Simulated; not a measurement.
# Tl2La2K2Se6, PBE: a self-consistent calculation at fixed positions

Program: an electronic-structure code (development build), plane waves with its own PAW datasets. The cell is a known structure type with other elements put in, then strained and with its atoms displaced. It was generated, and needn't be a real material.

## Input

Lengths are in Å, energies in eV and positions fractional. Keys for the starting density, mixing and convergence are left out.

```yaml
crystal:
  lattice:
    - [4.441512, 0.019844, -0.023451]
    - [2.185292, -7.767312, 0.005403]
    - [0.060785, 0.024841, -11.482383]
  atoms:
    - { symbol: Tl, position: [0.464551, 0.075608, 0.739502] }
    - { symbol: Tl, position: [0.523324, 0.942169, 0.235736] }
    - { symbol: La, position: [0.950523, 0.006413, 0.026045] }
    - { symbol: La, position: [0.002842, 0.98622, 0.504702] }
    - { symbol: K, position: [0.739959, 0.513551, 0.763949] }
    - { symbol: K, position: [0.266146, 0.466354, 0.245486] }
    - { symbol: Se, position: [0.383656, 0.260566, 0.948594] }
    - { symbol: Se, position: [0.626385, 0.752724, 0.441452] }
    - { symbol: Se, position: [0.63054, 0.750438, 0.06032] }
    - { symbol: Se, position: [0.387758, 0.227501, 0.551448] }
    - { symbol: Se, position: [0.071533, 0.881868, 0.759493] }
    - { symbol: Se, position: [0.886224, 0.109623, 0.247111] }
kpoints:
  mp_grid: { grid: [4, 3, 2], shift: [0.5, 0.5, 0.5] }
magnetization:
  spin_polarized: false
scf:
  occupations: { method: fermi_dirac }
  lower_state_search: "off"
hamiltonian:
  pseudopotentials: { kind: paw }
  xc: pbe
basis:
  ecutwfc: 420
```

## Result

- Free energy: -71289.9864 eV per cell, -5940.8322 eV per atom (its zero depends on the PAW datasets)
- Energy extrapolated to zero smearing: -71289.9301 eV per cell
- Valence electrons: 162
- k-points at the start of the run: 12
- Spin: not polarised

Electrons near each atom are the smooth valence density's integral over a sphere (radii in Å: Tl 1.40, La 1.40, K 1.40, Se 1.40). The spheres may overlap, only waves up to 11 Å⁻¹ are summed, and the values aren't ionic charges.

| Atom | Electrons |
|---|---|
| Tl 1 | 11.47 |
| Tl 2 | 11.61 |
| La 3 | 8.28 |
| La 4 | 8.21 |
| K 5 | 7.78 |
| K 6 | 7.78 |
| Se 7 | 15.00 |
| Se 8 | 15.04 |
| Se 9 | 15.12 |
| Se 10 | 15.15 |
| Se 11 | 15.09 |
| Se 12 | 15.34 |

Long-wave Fourier components of the smooth valence density, as its integral over the cell times exp(-iG·r), in electrons:

| h k l | d, Å | Re | Im |
|---|---|---|---|
| 0 0 1 | 11.482 | 2.32 | -2.82 |
| 0 1 0 | 7.777 | 47.8 | -0.96 |
| 0 1 -1 | 6.452 | -10.3 | 1.81 |
| 0 1 1 | 6.426 | 4.53 | -2.19 |
| 0 0 2 | 5.741 | -4.43 | -4.49 |
| 0 1 -2 | 4.628 | -9.15 | 6.94 |
| 0 1 2 | 4.609 | -11.8 | -6.87 |
| 1 0 0 | 4.281 | -23.2 | 5.72 |
| 1 1 0 | 4.260 | -17.9 | 7.64 |
| 1 0 1 | 4.026 | 17.9 | 4.09 |
| 1 1 1 | 4.006 | -5.15 | 2.95 |
| 1 0 -1 | 3.996 | -16.4 | 0.47 |
| 1 1 -1 | 3.983 | 9.16 | 1.83 |
| 0 2 0 | 3.889 | -11.8 | -0.49 |

This state isn't known to be the ground state.
